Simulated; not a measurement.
# O2GdRb, a composed functional +U: a self-consistent calculation at fixed positions

Program: an electronic-structure code (development build), plane waves with its own PAW datasets. The cell is a known structure type with other elements put in, at an estimated volume. It was generated, and needn't be a real material.

## Input

Lengths are in Å, energies in eV and positions fractional. Keys for the starting density, mixing and convergence are left out.

```yaml
crystal:
  lattice:
    - [1.76581813, 3.05847838, 0.0]
    - [-1.76581813, 3.05847838, 0.0]
    - [0.0, -2.03898626, 6.63893148]
  atoms:
    - { symbol: O, position: [0.223, 0.223, 0.669] }
    - { symbol: O, position: [0.777, 0.777, 0.331] }
    - { symbol: Gd, position: [0.5, 0.5, 0.5] }
    - { symbol: Rb, position: [0.0, 0.0, 0.0] }
kpoints:
  mp_grid: { grid: [6, 6, 3], shift: [0.5, 0.5, 0.5] }
magnetization:
  spin_polarized: false
scf:
  occupations: { method: fermi_dirac }
hamiltonian:
  pseudopotentials: { kind: paw }
  xc: { exchange: { pbe: 0.28, rpw86: 0.72 }, correlation: pbe }
  hubbard:
    projectors: all-electron-ortho-atomic
    sites: [{ species: Gd, l: f, u_eff: 2.61 }]
basis:
  ecutwfc: 420
```

## Result

- Free energy: -13811.8904 eV per cell, -3452.9726 eV per atom (its zero depends on the PAW datasets)
- Energy extrapolated to zero smearing: -13811.8335 eV per cell
- Valence electrons: 39
- k-points at the start of the run: 54 (the crystal's symmetry wasn't imposed)
- Spin: not polarised

Electrons near each atom are the smooth valence density's integral over a sphere (radii in Å: O 0.95, Gd 1.40, Rb 1.40). The spheres may overlap, only waves up to 11 Å⁻¹ are summed, and the values aren't ionic charges.

| Atom | Electrons |
|---|---|
| O 1 | 5.66 |
| O 2 | 5.66 |
| Gd 3 | 15.93 |
| Rb 4 | 7.50 |

Eigenvalues of the Hubbard occupation matrices (for one spin):

- Gd 3 4f: 0.00 0.03 0.05 0.56 1.00 1.00 1.00

Long-wave Fourier components of the smooth valence density, as its integral over the cell times exp(-iG·r), in electrons:

| h k l | d, Å | Re | Im |
|---|---|---|---|
| 0 0 1 | 6.639 | -14.0 | 0.00 |
| 0 0 2 | 3.320 | 10.8 | 0.00 |
| 0 1 0 | 3.023 | -4.76 | 0.00 |
| 1 0 0 | 3.023 | -4.76 | 0.00 |
| 1 1 -1 | 3.023 | -4.76 | 0.00 |
| 0 1 -1 | 2.924 | 5.78 | 0.00 |
| 1 0 -1 | 2.924 | 5.77 | 0.00 |
| 1 1 0 | 2.924 | 5.78 | 0.00 |
| 0 1 1 | 2.606 | 19.1 | 0.00 |
| 1 0 1 | 2.606 | 19.1 | 0.00 |
| 1 1 -2 | 2.606 | 19.1 | 0.00 |
| 0 1 -2 | 2.426 | 0.15 | 0.00 |
| 1 0 -2 | 2.426 | 0.15 | 0.00 |
| 1 1 1 | 2.426 | 0.15 | 0.00 |

This state isn't known to be the ground state.
